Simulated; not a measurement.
# In2Sb4S7Cl2Mg, PBE: a self-consistent calculation at fixed positions

Program: an electronic-structure code (development build), plane waves with its own PAW datasets. The cell is a crystal's, with a point defect. It was generated, and needn't be a real material.

## Input

Lengths are in Å, energies in eV and positions fractional. Keys for the starting density, mixing and convergence are left out.

```yaml
crystal:
  lattice:
    - [0.008449, 3.811611, -0.00338]
    - [9.804295, -1.884005, -0.001457]
    - [-4.523889, 1.904652, -10.049891]
  atoms:
    - { symbol: In, position: [0.174671, 0.892048, 0.557202] }
    - { symbol: In, position: [0.838607, 0.103723, 0.42299] }
    - { symbol: Sb, position: [0.50404, 0.674127, 0.763157] }
    - { symbol: Sb, position: [0.534661, 0.336813, 0.218012] }
    - { symbol: Sb, position: [0.842388, 0.709316, 0.117704] }
    - { symbol: Sb, position: [0.174382, 0.296979, 0.903235] }
    - { symbol: S, position: [0.204926, 0.505028, 0.116687] }
    - { symbol: S, position: [0.834414, 0.500108, 0.855382] }
    - { symbol: S, position: [0.40443, 0.833799, 0.006963] }
    - { symbol: S, position: [0.644013, 0.200008, 0.998419] }
    - { symbol: S, position: [0.019858, 0.839583, 0.789331] }
    - { symbol: S, position: [0.905862, 0.14995, 0.221127] }
    - { symbol: Cl, position: [0.622536, 0.683286, 0.467983] }
    - { symbol: Cl, position: [0.378999, 0.316376, 0.53469] }
    - { symbol: S, position: [0.299998, 0.901566, 0.337573] }
    - { symbol: Mg, position: [0.679153, 0.08308, 0.655542] }
kpoints:
  mp_grid: { grid: [5, 2, 2], shift: [0.0, 0.5, 0.0] }
magnetization:
  spin_polarized: false
scf:
  occupations: { method: fermi_dirac, width: 0.0762 }
  lower_state_search: "off"
hamiltonian:
  pseudopotentials: { kind: paw }
  xc: pbe
basis:
  ecutwfc: 420
```

## Result

- Free energy: -47532.9802 eV per cell, -2970.8113 eV per atom (its zero depends on the PAW datasets)
- Energy extrapolated to zero smearing: -47532.9430 eV per cell
- Valence electrons: 152
- k-points at the start of the run: 10
- Spin: not polarised

Electrons near each atom are the smooth valence density's integral over a sphere (radii in Å: In 1.40, Sb 1.40, S 1.32, Cl 1.28, Mg 1.40). The spheres may overlap, only waves up to 11 Å⁻¹ are summed, and the values aren't ionic charges.

| Atom | Electrons |
|---|---|
| In 1 | 11.60 |
| In 2 | 11.53 |
| Sb 3 | 13.10 |
| Sb 4 | 13.08 |
| Sb 5 | 12.85 |
| Sb 6 | 13.12 |
| S 7 | 5.38 |
| S 8 | 5.19 |
| S 9 | 5.24 |
| S 10 | 5.59 |
| S 11 | 5.43 |
| S 12 | 5.30 |
| Cl 13 | 6.20 |
| Cl 14 | 6.19 |
| S 15 | 5.36 |
| Mg 16 | 9.08 |

Long-wave Fourier components of the smooth valence density, as its integral over the cell times exp(-iG·r), in electrons:

| h k l | d, Å | Re | Im |
|---|---|---|---|
| 0 0 1 | 10.050 | 3.63 | 1.09 |
| 0 1 0 | 8.944 | 4.82 | -0.69 |
| 0 1 -1 | 8.682 | -15.7 | -3.26 |
| 0 1 1 | 5.631 | -36.7 | 0.01 |
| 0 1 -2 | 5.436 | -1.36 | -2.06 |
| 0 0 2 | 5.025 | 1.30 | -5.62 |
| 0 2 -1 | 4.901 | -22.2 | 3.23 |
| 0 2 0 | 4.472 | -27.7 | -0.62 |
| 0 2 -2 | 4.341 | 0.57 | 5.84 |
| 0 1 2 | 3.769 | 21.8 | -3.35 |
| 1 0 0 | 3.725 | -8.02 | 7.04 |
| 1 -1 1 | 3.720 | -10.4 | -2.06 |
| 0 1 -3 | 3.671 | -13.6 | -6.53 |
| 1 0 1 | 3.615 | 13.5 | -4.41 |

This state isn't known to be the ground state.
